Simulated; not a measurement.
# IrBaO3, PBE with spin-orbit coupling: a self-consistent calculation at fixed positions

Program: an electronic-structure code (development build), plane waves with its own PAW datasets. The cell is strained, with displaced atoms. It was generated, and needn't be a real material.

## Input

Lengths are in Å, energies in eV and positions fractional. Keys for the starting density, mixing and convergence are left out.

```yaml
crystal:
  lattice:
    - [4.193448, -0.000182, -0.000378]
    - [-0.000182, 4.193423, -0.000558]
    - [-0.000378, -0.000558, 4.193029]
  atoms:
    - { symbol: Ir, position: [0.976537, 0.013406, 0.025575], spin: 1, spin_axis: [-9.0e-05, -0.00013, 1.0] }
    - { symbol: Ba, position: [0.485512, 0.471805, 0.477712] }
    - { symbol: O, position: [0.415604, 0.985065, 0.07601] }
    - { symbol: O, position: [0.9797, 0.475442, 0.027525] }
    - { symbol: O, position: [0.997923, 0.989392, 0.485472] }
kpoints:
  mp_grid: { grid: [4, 4, 4], shift: [0.0, 0.0, 0.0] }
magnetization:
  noncollinear: true
  spin_orbit: true
scf:
  occupations: { method: fermi_dirac }
hamiltonian:
  pseudopotentials: { kind: paw_fr }
  xc: pbe
basis:
  ecutwfc: 420
```

## Result

- Free energy: -19623.1309 eV per cell, -3924.6262 eV per atom (its zero depends on the PAW datasets)
- Energy extrapolated to zero smearing: -19623.0769 eV per cell
- Valence electrons: 45
- k-points at the start of the run: 64
- Spin: spinor wavefunctions, with every site's spin moment under 0.01 μB

Electrons near each atom are the smooth valence density's integral over a sphere (radii in Å: Ir 1.40, Ba 1.40, O 0.95). The spheres may overlap, only waves up to 11 Å⁻¹ are summed, and the values aren't ionic charges.

| Atom | Electrons |
|---|---|
| Ir 1 | 16.26 |
| Ba 2 | 7.38 |
| O 3 | 5.70 |
| O 4 | 5.66 |
| O 5 | 5.65 |

Long-wave Fourier components of the smooth valence density, as the integral over the cell of the density times exp(-iG·r), in electrons:

| h k l | d, Å | Re | Im |
|---|---|---|---|
| 1 0 0 | 4.193 | 12.7 | -0.57 |
| 0 1 0 | 4.193 | 12.2 | -1.98 |
| 0 0 1 | 4.193 | 11.4 | -6.55 |
| 0 1 -1 | 2.966 | 8.04 | 1.93 |
| 1 -1 0 | 2.965 | 8.66 | -0.06 |
| 1 0 -1 | 2.965 | 9.97 | 0.65 |
| 1 1 0 | 2.965 | 9.38 | -2.00 |
| 1 0 1 | 2.965 | 8.48 | -0.23 |
| 0 1 1 | 2.965 | 7.79 | -3.58 |
| 1 1 -1 | 2.421 | -3.40 | -3.56 |
| 1 -1 1 | 2.421 | -5.58 | 1.23 |
| 1 -1 -1 | 2.421 | -4.66 | 0.43 |
| 1 1 1 | 2.421 | -5.44 | -3.20 |
| 2 0 0 | 2.097 | 14.9 | 5.75 |

This state isn't known to be the ground state.
